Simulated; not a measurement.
# H2Ga, PBE: a self-consistent calculation at fixed positions

Program: an electronic-structure code (development build), plane waves with its own PAW datasets. The cell is a known structure type with other elements put in, then strained and with its atoms displaced. It was generated, and needn't be a real material.

## Input

Lengths are in Å, energies in eV and positions fractional. Keys for the starting density, mixing and convergence are left out.

```yaml
crystal:
  lattice:
    - [-0.001327, 2.705954, 0.000191]
    - [2.706077, -0.001327, -0.000305]
    - [1.35294, 1.351961, -5.003242]
  atoms:
    - { symbol: H, position: [0.33734, 0.359111, 0.331572] }
    - { symbol: H, position: [0.654337, 0.692513, 0.653163] }
    - { symbol: Ga, position: [0.017882, 0.041008, 0.998326] }
kpoints:
  mp_grid: { grid: [7, 7, 4], shift: [0.5, 0.5, 0.5] }
magnetization:
  spin_polarized: false
scf:
  occupations: { method: fermi_dirac }
  lower_state_search: "off"
hamiltonian:
  pseudopotentials: { kind: paw }
  xc: pbe
basis:
  ecutwfc: 420
```

## Result

- Free energy: -3811.6929 eV per cell, -1270.5643 eV per atom (its zero depends on the PAW datasets)
- Energy extrapolated to zero smearing: -3811.6766 eV per cell
- Valence electrons: 15
- k-points at the start of the run: 98
- Spin: not polarised

Electrons near each atom are the smooth valence density's integral over a sphere (radii in Å: H 0.66, Ga 1.40). The spheres may overlap, only waves up to 11 Å⁻¹ are summed, and the values aren't ionic charges.

| Atom | Electrons |
|---|---|
| H 1 | 0.48 |
| H 2 | 0.48 |
| Ga 3 | 11.75 |

Long-wave Fourier components of the smooth valence density, as its integral over the cell times exp(-iG·r), in electrons:

| h k l | d, Å | Re | Im |
|---|---|---|---|
| 0 0 1 | 5.003 | 10.1 | 0.07 |
| 0 1 1 | 2.612 | 7.53 | -1.97 |
| 1 0 0 | 2.612 | 7.64 | -0.95 |
| 0 1 0 | 2.612 | 7.48 | -2.03 |
| 1 0 1 | 2.612 | 7.79 | -0.88 |
| 0 0 2 | 2.502 | 7.66 | 0.12 |
| 0 1 2 | 2.102 | 7.80 | -1.74 |
| 1 0 -1 | 2.102 | 7.93 | -0.89 |
| 1 0 2 | 2.101 | 7.96 | -0.55 |
| 0 1 -1 | 2.101 | 7.72 | -2.07 |
| 1 -1 0 | 1.914 | 7.23 | 1.09 |
| 1 1 1 | 1.913 | 6.87 | -2.39 |
| 1 -1 -1 | 1.788 | 6.05 | 0.82 |
| 1 -1 1 | 1.788 | 5.99 | 0.92 |

This state isn't known to be the ground state.
